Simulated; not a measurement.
# Co2F4, PBE: a self-consistent calculation at fixed positions

Program: an electronic-structure code (development build), plane waves with its own PAW datasets. The cell is a known structure type with other elements put in, at an estimated volume. It was generated, and needn't be a real material.

## Input

Lengths are in Å, energies in eV and positions fractional. Keys for the starting density, mixing and convergence are left out.

```yaml
crystal:
  lattice:
    - [4.90043991, 0.0, 0.0]
    - [0.0, 4.90043991, 0.0]
    - [0.0, 0.0, 3.22131239]
  atoms:
    - { symbol: Co, position: [0.0, 0.0, 0.0], spin: 3.0 }
    - { symbol: Co, position: [0.5, 0.5, 0.5], spin: -3.0 }
    - { symbol: F, position: [0.304, 0.304, 0.0] }
    - { symbol: F, position: [0.696, 0.696, 0.0] }
    - { symbol: F, position: [0.804, 0.196, 0.5] }
    - { symbol: F, position: [0.196, 0.804, 0.5] }
kpoints:
  mp_grid: { grid: [4, 4, 6], shift: [0.5, 0.5, 0.5] }
magnetization:
  spin_polarized: true
scf:
  occupations: { method: fermi_dirac }
hamiltonian:
  pseudopotentials: { kind: paw }
  xc: pbe
basis:
  ecutwfc: 420
```

## Result

- Free energy: -13484.8945 eV per cell, -2247.4824 eV per atom (its zero depends on the PAW datasets)
- Energy extrapolated to zero smearing: -13484.8694 eV per cell
- Valence electrons: 62
- k-points at the start of the run: 18
- Spin: collinear
- Total spin moment of the cell: about 0.0 μB

Electrons near each atom are the smooth valence density's integral over a sphere (radii in Å: Co 1.39, F 0.96). The spheres may overlap, only waves up to 11 Å⁻¹ are summed, and the values aren't ionic charges. The spin moments are the program's own, from other spheres that don't overlap.

| Atom | Electrons | Spin moment, μB |
|---|---|---|
| Co 1 | 16.12 | 2.56 |
| Co 2 | 16.12 | -2.56 |
| F 3 | 6.71 | -0.03 |
| F 4 | 6.71 | -0.03 |
| F 5 | 6.71 | 0.03 |
| F 6 | 6.71 | 0.03 |

Long-wave Fourier components of the smooth valence density, as its integral over the cell times exp(-iG·r), in electrons:

| h k l | d, Å | Re | Im |
|---|---|---|---|
| 1 1 0 | 3.465 | 28.9 | 0.00 |
| 1 -1 0 | 3.465 | 28.9 | 0.00 |
| 0 1 1 | 2.692 | 16.6 | 0.00 |
| 0 1 -1 | 2.692 | 16.6 | 0.00 |
| 1 0 1 | 2.692 | 16.6 | 0.00 |
| 1 0 -1 | 2.692 | 16.6 | 0.00 |
| 0 2 0 | 2.450 | 7.37 | 0.00 |
| 2 0 0 | 2.450 | 7.37 | 0.00 |
| 1 1 1 | 2.359 | -16.5 | 0.00 |
| 1 1 -1 | 2.359 | -16.5 | 0.00 |
| 1 -1 1 | 2.359 | 16.5 | 0.00 |
| 1 -1 -1 | 2.359 | 16.5 | 0.00 |
| 1 2 0 | 2.192 | 10.4 | 0.00 |
| 1 -2 0 | 2.192 | -10.4 | 0.00 |

This state isn't known to be the ground state.
